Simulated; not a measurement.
# CdLu2, PBE: a self-consistent calculation at fixed positions

Program: an electronic-structure code (development build), plane waves with its own PAW datasets. The cell is a known structure type with other elements put in, then strained and with its atoms displaced. It was generated, and needn't be a real material.

## Input

Lengths are in Å, energies in eV and positions fractional. Keys for the starting density, mixing and convergence are left out.

```yaml
crystal:
  lattice:
    - [-0.138806, 3.217302, 3.221363]
    - [3.04192, 0.109853, 2.972704]
    - [3.100608, 3.02733, 0.051166]
  atoms:
    - { symbol: Cd, position: [0.054983, 0.99078, 0.024599] }
    - { symbol: Lu, position: [0.27539, 0.213716, 0.298601] }
    - { symbol: Lu, position: [0.760216, 0.74698, 0.750612] }
kpoints:
  mp_grid: { grid: [5, 5, 5], shift: [0.5, 0.5, 0.0] }
magnetization:
  spin_polarized: false
scf:
  occupations: { method: fermi_dirac }
  lower_state_search: "off"
hamiltonian:
  pseudopotentials: { kind: paw }
  xc: pbe
basis:
  ecutwfc: 420
```

## Result

- Free energy: -37715.1930 eV per cell, -12571.7310 eV per atom (its zero depends on the PAW datasets)
- Energy extrapolated to zero smearing: -37715.1449 eV per cell
- Valence electrons: 70
- k-points at the start of the run: 63
- Spin: not polarised

Electrons near each atom are the smooth valence density's integral over a sphere (radii in Å: Cd 1.40, Lu 1.40). The spheres may overlap, only waves up to 11 Å⁻¹ are summed, and the values aren't ionic charges.

| Atom | Electrons |
|---|---|
| Cd 1 | 19.66 |
| Lu 2 | 23.36 |
| Lu 3 | 23.34 |

Long-wave Fourier components of the smooth valence density, as its integral over the cell times exp(-iG·r), in electrons:

| h k l | d, Å | Re | Im |
|---|---|---|---|
| 1 0 0 | 3.793 | 12.6 | -5.04 |
| 1 1 1 | 3.577 | 17.0 | -6.94 |
| 0 0 1 | 3.492 | 8.99 | -1.40 |
| 0 1 0 | 3.405 | 18.3 | 1.29 |
| 0 1 1 | 3.135 | -21.4 | -0.24 |
| 1 1 0 | 3.056 | -21.6 | -4.28 |
| 1 0 1 | 3.056 | -20.9 | 2.42 |
| 2 1 1 | 2.273 | 34.5 | -14.5 |
| 1 0 -1 | 2.259 | 38.2 | -0.79 |
| 1 -1 0 | 2.212 | 36.0 | -10.4 |
| 1 1 2 | 2.166 | 33.4 | -13.3 |
| 1 2 1 | 2.124 | 35.8 | -4.19 |
| 0 1 -1 | 2.064 | 33.4 | 8.89 |
| 1 -1 -1 | 1.945 | 8.50 | -2.13 |

This state isn't known to be the ground state.
